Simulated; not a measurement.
# Zn6Ge3La2, a composed functional: a self-consistent calculation at fixed positions

Program: an electronic-structure code (development build), plane waves with its own PAW datasets. The cell is strained, with displaced atoms. It was generated, and needn't be a real material.

## Input

Lengths are in Å, energies in eV and positions fractional. Keys for the starting density, mixing and convergence are left out.

```yaml
crystal:
  lattice:
    - [7.831092, 0.029092, -0.288338]
    - [-3.890352, 6.63875, 0.205445]
    - [-0.155211, 0.038087, 4.285156]
  atoms:
    - { symbol: Zn, position: [0.224252, 0.035617, 0.054239] }
    - { symbol: Zn, position: [0.847458, 0.861887, 0.96686] }
    - { symbol: Zn, position: [0.034863, 0.211448, 0.972595] }
    - { symbol: Ge, position: [0.370615, 0.01307, 0.510649] }
    - { symbol: Ge, position: [0.664259, 0.656654, 0.537399] }
    - { symbol: Ge, position: [0.975162, 0.352633, 0.561255] }
    - { symbol: La, position: [0.349658, 0.687947, 0.902811] }
    - { symbol: La, position: [0.686687, 0.356874, 0.030077] }
    - { symbol: Zn, position: [0.710893, 0.026955, 0.497636] }
    - { symbol: Zn, position: [0.315318, 0.303732, 0.405026] }
    - { symbol: Zn, position: [0.984727, 0.691466, 0.459805] }
kpoints:
  mp_grid: { grid: [3, 3, 4], shift: [0.0, 0.0, 0.0] }
magnetization:
  spin_polarized: false
scf:
  occupations: { method: fermi_dirac }
  lower_state_search: "off"
hamiltonian:
  pseudopotentials: { kind: paw }
  xc: { exchange: r2scan, correlation: pbe }
basis:
  ecutwfc: 500
```

## Result

- Free energy: -45388.5018 eV per cell, -4126.2274 eV per atom (its zero depends on the PAW datasets)
- Energy extrapolated to zero smearing: -45388.4670 eV per cell
- Valence electrons: 136
- k-points at the start of the run: 19
- Spin: not polarised

Electrons near each atom are the smooth valence density's integral over a sphere (radii in Å: Zn 1.40, Ge 1.40, La 1.40). The spheres may overlap, only waves up to 11 Å⁻¹ are summed, and the values aren't ionic charges.

| Atom | Electrons |
|---|---|
| Zn 1 | 11.56 |
| Zn 2 | 11.44 |
| Zn 3 | 11.68 |
| Ge 4 | 13.27 |
| Ge 5 | 13.15 |
| Ge 6 | 13.34 |
| La 7 | 8.19 |
| La 8 | 8.22 |
| Zn 9 | 11.33 |
| Zn 10 | 11.27 |
| Zn 11 | 11.26 |

Long-wave Fourier components of the smooth valence density, as its integral over the cell times exp(-iG·r), in electrons:

| h k l | d, Å | Re | Im |
|---|---|---|---|
| 1 0 0 | 6.764 | 11.6 | 2.07 |
| 1 -1 0 | 6.714 | 10.5 | -2.62 |
| 0 1 0 | 6.652 | 13.1 | -6.12 |
| 0 0 1 | 4.276 | -20.7 | 2.47 |
| 2 -1 0 | 3.908 | -15.4 | 13.2 |
| 1 1 0 | 3.871 | -21.9 | -15.3 |
| 1 -2 0 | 3.843 | -13.4 | -12.6 |
| 1 -1 -1 | 3.731 | 26.6 | 7.86 |
| 1 0 -1 | 3.705 | 18.0 | -10.3 |
| 0 1 1 | 3.628 | 3.74 | -6.03 |
| 0 1 -1 | 3.567 | 15.2 | -0.83 |
| 1 0 1 | 3.530 | 2.80 | -4.68 |
| 1 -1 1 | 3.494 | 1.47 | -2.28 |
| 2 0 0 | 3.382 | -9.04 | 11.4 |

This state isn't known to be the ground state.
